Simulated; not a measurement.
# ZnBr2, a composed functional: a self-consistent calculation at fixed positions

Program: an electronic-structure code (development build), plane waves with its own PAW datasets. The cell is a known structure type with other elements put in, at an estimated volume. It was generated, and needn't be a real material.

## Input

Lengths are in Å, energies in eV and positions fractional. Keys for the starting density, mixing and convergence are left out.

```yaml
crystal:
  lattice:
    - [1.168662, -1.701682, -3.359633]
    - [0.0, 2.064335, -3.359633]
    - [5.483681, 1.701682, 3.359633]
  atoms:
    - { symbol: Zn, position: [0.0, 0.0, 0.0] }
    - { symbol: Br, position: [0.25, 0.25, 0.75] }
    - { symbol: Br, position: [0.75, 0.75, 0.25] }
kpoints:
  mp_grid: { grid: [5, 5, 3], shift: [0.5, 0.5, 0.5] }
magnetization:
  spin_polarized: false
scf:
  occupations: { method: fermi_dirac }
  lower_state_search: "off"
hamiltonian:
  pseudopotentials: { kind: paw }
  xc: { exchange: r2scan, correlation: pbe }
basis:
  ecutwfc: 500
```

## Result

- Free energy: -8912.7081 eV per cell, -2970.9027 eV per atom (its zero depends on the PAW datasets)
- Energy extrapolated to zero smearing: -8912.7081 eV per cell
- Valence electrons: 26
- k-points at the start of the run: 24
- Spin: not polarised

Electrons near each atom are the smooth valence density's integral over a sphere (radii in Å: Zn 1.40, Br 1.40). The spheres may overlap, only waves up to 11 Å⁻¹ are summed, and the values aren't ionic charges.

| Atom | Electrons |
|---|---|
| Zn 1 | 10.73 |
| Br 2 | 6.06 |
| Br 3 | 6.06 |

Long-wave Fourier components of the smooth valence density, as its integral over the cell times exp(-iG·r), in electrons:

| h k l | d, Å | Re | Im |
|---|---|---|---|
| 0 0 1 | 6.251 | 10.7 | 0.00 |
| 1 0 0 | 3.360 | 8.79 | 0.00 |
| 0 1 0 | 3.360 | 8.79 | 0.00 |
| 1 1 -1 | 3.360 | 8.79 | 0.00 |
| 1 0 -1 | 3.209 | 2.18 | 0.00 |
| 0 1 -1 | 3.209 | 2.18 | 0.00 |
| 1 1 0 | 3.209 | 2.18 | 0.00 |
| 0 0 2 | 3.125 | 2.41 | 0.00 |
| 0 1 1 | 2.760 | 12.8 | 0.00 |
| 1 0 1 | 2.760 | 12.8 | 0.00 |
| 1 1 -2 | 2.760 | 12.8 | 0.00 |
| 1 0 -2 | 2.525 | 7.50 | 0.00 |
| 0 1 -2 | 2.525 | 7.50 | 0.00 |
| 1 1 1 | 2.525 | 7.50 | 0.00 |

This state isn't known to be the ground state.
